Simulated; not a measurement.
# Th4Pd2, a composed functional: a self-consistent calculation at fixed positions

Program: an electronic-structure code (development build), plane waves with its own PAW datasets. The cell matches entry 1524528 of the Crystallography Open Database, at 1.034 times its volume per atom.

## Input

Lengths are in Å, energies in eV and positions fractional. Keys for the starting density, mixing and convergence are left out.

```yaml
crystal:
  lattice:
    - [0.0, 0.0, 6.008008]
    - [3.697119, -3.697119, 3.004004]
    - [3.697119, 3.697119, -3.004004]
  atoms:
    - { symbol: Th, position: [0.6635, 0.5, 0.827] }
    - { symbol: Th, position: [0.1635, 0.173, 0.5] }
    - { symbol: Th, position: [0.3365, 0.5, 0.173] }
    - { symbol: Th, position: [0.8365, 0.827, 0.5] }
    - { symbol: Pd, position: [0.25, 0.0, 0.0] }
    - { symbol: Pd, position: [0.75, 0.0, 0.0] }
kpoints:
  mp_grid: { grid: [3, 2, 2], shift: [0, 0, 0] }
magnetization:
  spin_polarized: false
scf:
  occupations: { method: fermi_dirac }
hamiltonian:
  pseudopotentials: { kind: paw }
  xc:
    exchange: pbe
    correlation: pbe
    exx: [{ coeff: 0.28, omega: 0.563 }, { coeff: 0.042 }]
basis:
  ecutwfc: 420
```

## Result

The hybrid ran on the mesh above. Its free energy and density were then corrected to a 4×4×4 mesh, by adding the change that a PBE run showed between the two meshes.

- Free energy: -66896.9762 eV per cell, -11149.4960 eV per atom (its zero depends on the PAW datasets)
- Valence electrons: 84
- k-points at the start of the run: 6
- Spin: not polarised

Electrons near each atom are the smooth valence density's integral over a sphere (radii in Å: Th 1.40, Pd 1.40). The spheres may overlap, only waves up to 11 Å⁻¹ are summed, and the values aren't ionic charges.

| Atom | Electrons |
|---|---|
| Th 1 | 8.51 |
| Th 2 | 8.51 |
| Th 3 | 8.51 |
| Th 4 | 8.51 |
| Pd 5 | 17.41 |
| Pd 6 | 17.41 |

Long-wave Fourier components of the smooth valence density, as its integral over the cell times exp(-iG·r), in electrons:

| h k l | d, Å | Re | Im |
|---|---|---|---|
| 0 0 1 | 5.229 | 22.4 | 0.00 |
| 0 1 0 | 5.229 | 22.4 | 0.00 |
| 0 1 1 | 3.697 | 16.9 | 0.00 |
| 0 1 -1 | 3.697 | 16.9 | 0.00 |
| 2 1 -1 | 3.004 | -8.58 | 0.00 |
| 1 0 1 | 2.897 | -10.4 | 0.00 |
| 1 0 -2 | 2.897 | 10.4 | 0.00 |
| 1 1 1 | 2.897 | 10.4 | 0.00 |
| 1 1 -2 | 2.897 | -10.4 | 0.00 |
| 1 2 0 | 2.897 | -10.4 | 0.00 |
| 1 2 -1 | 2.897 | 10.4 | 0.00 |
| 1 -1 0 | 2.897 | 10.4 | 0.00 |
| 1 -1 -1 | 2.897 | -10.4 | 0.00 |
| 0 0 2 | 2.614 | 23.0 | 0.00 |

This state isn't known to be the ground state.
